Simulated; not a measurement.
# Cs2N2O6, PBE: a self-consistent calculation at fixed positions

Program: an electronic-structure code (development build), plane waves with its own PAW datasets. The cell is strained, with displaced atoms. It was generated, and needn't be a real material.

## Input

Lengths are in Å, energies in eV and positions fractional. Keys for the starting density, mixing and convergence are left out.

```yaml
crystal:
  lattice:
    - [5.833453, 0.00612, 0.005825]
    - [0.005392, 5.149621, -0.019714]
    - [0.004968, -0.019081, 5.002445]
  atoms:
    - { symbol: Cs, position: [0.996725, 0.49575, 0.588496] }
    - { symbol: Cs, position: [0.504967, 0.997782, 0.404022] }
    - { symbol: "N", position: [0.000709, 0.003406, 0.999825] }
    - { symbol: "N", position: [0.508797, 0.503824, 0.008123] }
    - { symbol: O, position: [0.179128, 0.002068, 0.883285] }
    - { symbol: O, position: [0.815732, 0.9982, 0.880098] }
    - { symbol: O, position: [0.682173, 0.497337, 0.114838] }
    - { symbol: O, position: [0.319629, 0.507424, 0.124254] }
    - { symbol: O, position: [0.004824, 0.002517, 0.24742] }
    - { symbol: O, position: [0.501634, 0.497417, 0.768272] }
kpoints:
  mp_grid: { grid: [3, 4, 4], shift: [0.5, 0.0, 0.5] }
magnetization:
  spin_polarized: false
scf:
  occupations: { method: gaussian, width: 0.2999 }
  lower_state_search: "off"
hamiltonian:
  pseudopotentials: { kind: paw }
  xc: pbe
basis:
  ecutwfc: 420
```

## Result

- Free energy: -15507.8431 eV per cell, -1550.7843 eV per atom (its zero depends on the PAW datasets)
- Energy extrapolated to zero smearing: -15507.8431 eV per cell
- Valence electrons: 64
- k-points at the start of the run: 24
- Spin: not polarised

Electrons near each atom are the smooth valence density's integral over a sphere (radii in Å: Cs 1.40, N 1.02, O 0.95). The spheres may overlap, only waves up to 11 Å⁻¹ are summed, and the values aren't ionic charges.

| Atom | Electrons |
|---|---|
| Cs 1 | 6.73 |
| Cs 2 | 6.73 |
| N 3 | 7.13 |
| N 4 | 7.46 |
| O 5 | 6.14 |
| O 6 | 6.04 |
| O 7 | 6.27 |
| O 8 | 6.03 |
| O 9 | 6.04 |
| O 10 | 6.14 |

Long-wave Fourier components of the smooth valence density, as the integral over the cell of the density times exp(-iG·r), in electrons:

| h k l | d, Å | Re | Im |
|---|---|---|---|
| 1 0 0 | 5.833 | -0.02 | 0.51 |
| 0 1 0 | 5.149 | -0.01 | -0.09 |
| 0 0 1 | 5.002 | 14.7 | -0.52 |
| 1 1 0 | 3.865 | 16.6 | -0.69 |
| 1 -1 0 | 3.857 | 16.3 | 0.13 |
| 1 0 1 | 3.801 | -1.08 | 0.86 |
| 1 0 -1 | 3.794 | -0.10 | -0.55 |
| 0 1 -1 | 3.602 | -0.53 | 0.97 |
| 0 1 1 | 3.574 | -0.11 | -0.66 |
| 1 1 -1 | 3.065 | 17.3 | -0.13 |
| 1 -1 1 | 3.065 | 17.2 | -0.17 |
| 1 1 1 | 3.052 | 17.0 | -0.77 |
| 1 -1 -1 | 3.044 | 16.6 | -0.49 |
| 2 0 0 | 2.917 | 8.30 | -0.83 |

This state isn't known to be the ground state.
